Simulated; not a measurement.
# Tb4Ga4Se8, r2SCAN: a self-consistent calculation at fixed positions

Program: an electronic-structure code (development build), plane waves with its own PAW datasets. The cell is a known structure type with other elements put in, then strained and with its atoms displaced. It was generated, and needn't be a real material.

## Input

Lengths are in Å, energies in eV and positions fractional. Keys for the starting density, mixing and convergence are left out.

```yaml
crystal:
  lattice:
    - [6.997956, -0.072751, 0.083973]
    - [-0.08785, 8.451596, 0.072294]
    - [0.080353, 0.057288, 6.728154]
  atoms:
    - { symbol: Tb, position: [0.414195, 0.158229, 0.142124], spin: 6.0 }
    - { symbol: Tb, position: [0.582658, 0.843878, 0.614269], spin: -6.0 }
    - { symbol: Tb, position: [0.075574, 0.653819, 0.616374], spin: -6.0 }
    - { symbol: Tb, position: [0.922316, 0.349497, 0.135406], spin: 6.0 }
    - { symbol: Ga, position: [0.072419, 0.149943, 0.599372] }
    - { symbol: Ga, position: [0.899305, 0.875399, 0.138868] }
    - { symbol: Ga, position: [0.437487, 0.612251, 0.108934] }
    - { symbol: Ga, position: [0.595807, 0.375559, 0.619232] }
    - { symbol: Se, position: [0.090394, 0.638204, 0.001243] }
    - { symbol: Se, position: [0.909905, 0.381987, 0.50299] }
    - { symbol: Se, position: [0.426012, 0.151982, 0.514097] }
    - { symbol: Se, position: [0.61696, 0.85933, 0.998287] }
    - { symbol: Se, position: [0.066032, 0.111912, 0.001279] }
    - { symbol: Se, position: [0.906143, 0.889247, 0.509994] }
    - { symbol: Se, position: [0.430517, 0.617543, 0.471548] }
    - { symbol: Se, position: [0.577602, 0.414039, 0.0026] }
kpoints:
  mp_grid: { grid: [3, 2, 3], shift: [0.5, 0.0, 0.0] }
magnetization:
  spin_polarized: true
scf:
  occupations: { method: fermi_dirac, width: 0.0184 }
hamiltonian:
  pseudopotentials: { kind: paw }
  xc: r2scan
total_charge: 2
basis:
  ecutwfc: 500
```

## Result

- Free energy: -98843.6357 eV per cell, -6177.7272 eV per atom (its zero depends on the PAW datasets)
- Energy extrapolated to zero smearing: -98843.6305 eV per cell
- Valence electrons: 254
- k-points at the start of the run: 10
- Spin: collinear

Electrons near each atom are the smooth valence density's integral over a sphere (radii in Å: Tb 1.40, Ga 1.40, Se 1.40). The spheres may overlap, only waves up to 11 Å⁻¹ are summed, and the values aren't ionic charges. The spin moments are the program's own, from other spheres that don't overlap.

| Atom | Electrons | Spin moment, μB |
|---|---|---|
| Tb 1 | 16.88 | 5.82 |
| Tb 2 | 17.09 | -5.86 |
| Tb 3 | 16.95 | -5.85 |
| Tb 4 | 16.98 | 5.87 |
| Ga 5 | 11.99 | 0.00 |
| Ga 6 | 12.17 | 0.00 |
| Ga 7 | 12.34 | 0.00 |
| Ga 8 | 12.16 | -0.01 |
| Se 9 | 15.19 | 0.00 |
| Se 10 | 15.43 | -0.01 |
| Se 11 | 15.29 | -0.01 |
| Se 12 | 15.31 | 0.01 |
| Se 13 | 15.31 | -0.02 |
| Se 14 | 15.51 | 0.02 |
| Se 15 | 15.39 | 0.02 |
| Se 16 | 15.52 | -0.01 |

Long-wave Fourier components of the smooth valence density, as its integral over the cell times exp(-iG·r), in electrons:

| h k l | d, Å | Re | Im |
|---|---|---|---|
| 0 1 0 | 8.449 | -6.63 | 1.13 |
| 1 0 0 | 6.995 | 0.47 | 10.1 |
| 0 0 1 | 6.726 | -4.77 | -5.39 |
| 1 -1 0 | 5.445 | 10.3 | 3.93 |
| 1 1 0 | 5.333 | -1.02 | 0.76 |
| 0 1 1 | 5.308 | -14.8 | -3.02 |
| 0 1 -1 | 5.218 | 11.8 | -5.18 |
| 1 0 1 | 4.908 | -0.95 | 0.69 |
| 1 0 -1 | 4.791 | 1.74 | -2.47 |
| 1 -1 1 | 4.248 | 7.56 | -2.67 |
| 1 1 1 | 4.240 | 2.30 | -3.34 |
| 0 2 0 | 4.225 | -18.3 | 0.09 |
| 1 -1 -1 | 4.216 | 6.46 | 4.89 |
| 1 1 -1 | 4.120 | 6.53 | -1.06 |

This state isn't known to be the ground state. An open f shell has many self-consistent states, and a run often ends in a higher one.
